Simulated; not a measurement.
# S8Lu4Cd2, a composed functional: a self-consistent calculation at fixed positions

Program: an electronic-structure code (development build), plane waves with its own PAW datasets. The cell is disordered. It was generated, and needn't be a real material.

## Input

Lengths are in Å, energies in eV and positions fractional. Keys for the starting density, mixing and convergence are left out.

```yaml
crystal:
  lattice:
    - [6.603152, -0.851201, 0.279286]
    - [0.144613, 7.839809, -1.029887]
    - [0.603407, -0.094393, 6.537229]
  atoms:
    - { symbol: S, position: [0.12623, 0.426964, 0.708831] }
    - { symbol: S, position: [0.752507, 0.830904, 0.198876] }
    - { symbol: S, position: [0.094565, 0.149998, 0.007125] }
    - { symbol: S, position: [0.415399, 0.750497, 0.397016] }
    - { symbol: S, position: [0.618572, 0.525045, 0.197049] }
    - { symbol: S, position: [0.992379, 0.680669, 0.930066] }
    - { symbol: S, position: [0.719974, 0.120863, 0.394671] }
    - { symbol: S, position: [0.24353, 0.164739, 0.330278] }
    - { symbol: Lu, position: [0.982745, 0.937497, 0.613614] }
    - { symbol: Lu, position: [0.06451, 0.494595, 0.280383] }
    - { symbol: Lu, position: [0.637176, 0.565981, 0.656556] }
    - { symbol: Lu, position: [0.391701, 0.889423, 0.995567] }
    - { symbol: Cd, position: [0.399536, 0.184734, 0.692533] }
    - { symbol: Cd, position: [0.767981, 0.275766, 0.905369] }
kpoints:
  mp_grid: { grid: [3, 3, 3], shift: [0.5, 0.5, 0.0] }
magnetization:
  spin_polarized: false
scf:
  occupations: { method: fermi_dirac }
  lower_state_search: "off"
hamiltonian:
  pseudopotentials: { kind: paw }
  xc: { exchange: r2scan, correlation: pbesol }
basis:
  ecutwfc: 500
```

## Result

- Free energy: -82849.2912 eV per cell, -5917.8065 eV per atom (its zero depends on the PAW datasets)
- Energy extrapolated to zero smearing: -82849.1844 eV per cell
- Valence electrons: 188
- k-points at the start of the run: 14
- Spin: not polarised

Electrons near each atom are the smooth valence density's integral over a sphere (radii in Å: S 1.32, Lu 1.40, Cd 1.40). The spheres may overlap, only waves up to 11 Å⁻¹ are summed, and the values aren't ionic charges.

| Atom | Electrons |
|---|---|
| S 1 | 5.25 |
| S 2 | 5.20 |
| S 3 | 5.32 |
| S 4 | 5.29 |
| S 5 | 5.27 |
| S 6 | 5.28 |
| S 7 | 5.19 |
| S 8 | 5.27 |
| Lu 9 | 22.57 |
| Lu 10 | 22.53 |
| Lu 11 | 22.61 |
| Lu 12 | 22.56 |
| Cd 13 | 18.73 |
| Cd 14 | 18.68 |

Long-wave Fourier components of the smooth valence density, as its integral over the cell times exp(-iG·r), in electrons:

| h k l | d, Å | Re | Im |
|---|---|---|---|
| 0 1 0 | 7.791 | -0.61 | -2.68 |
| 1 0 0 | 6.572 | 2.34 | 3.44 |
| 0 0 1 | 6.452 | -1.78 | 25.7 |
| 0 1 -1 | 5.317 | -3.39 | -19.0 |
| 1 -1 0 | 5.282 | -7.42 | -17.8 |
| 1 0 1 | 4.909 | -27.6 | -21.6 |
| 1 1 0 | 4.800 | -3.68 | -21.7 |
| 0 1 1 | 4.682 | 20.8 | 12.8 |
| 1 -1 1 | 4.514 | -14.5 | 36.9 |
| 1 0 -1 | 4.350 | 2.76 | 14.8 |
| 0 2 0 | 3.896 | 19.1 | 4.80 |
| 1 1 1 | 3.867 | 4.75 | 2.48 |
| 1 1 -1 | 3.835 | -7.66 | -49.6 |
| 1 -1 -1 | 3.761 | -78.2 | -24.1 |

This state isn't known to be the ground state.
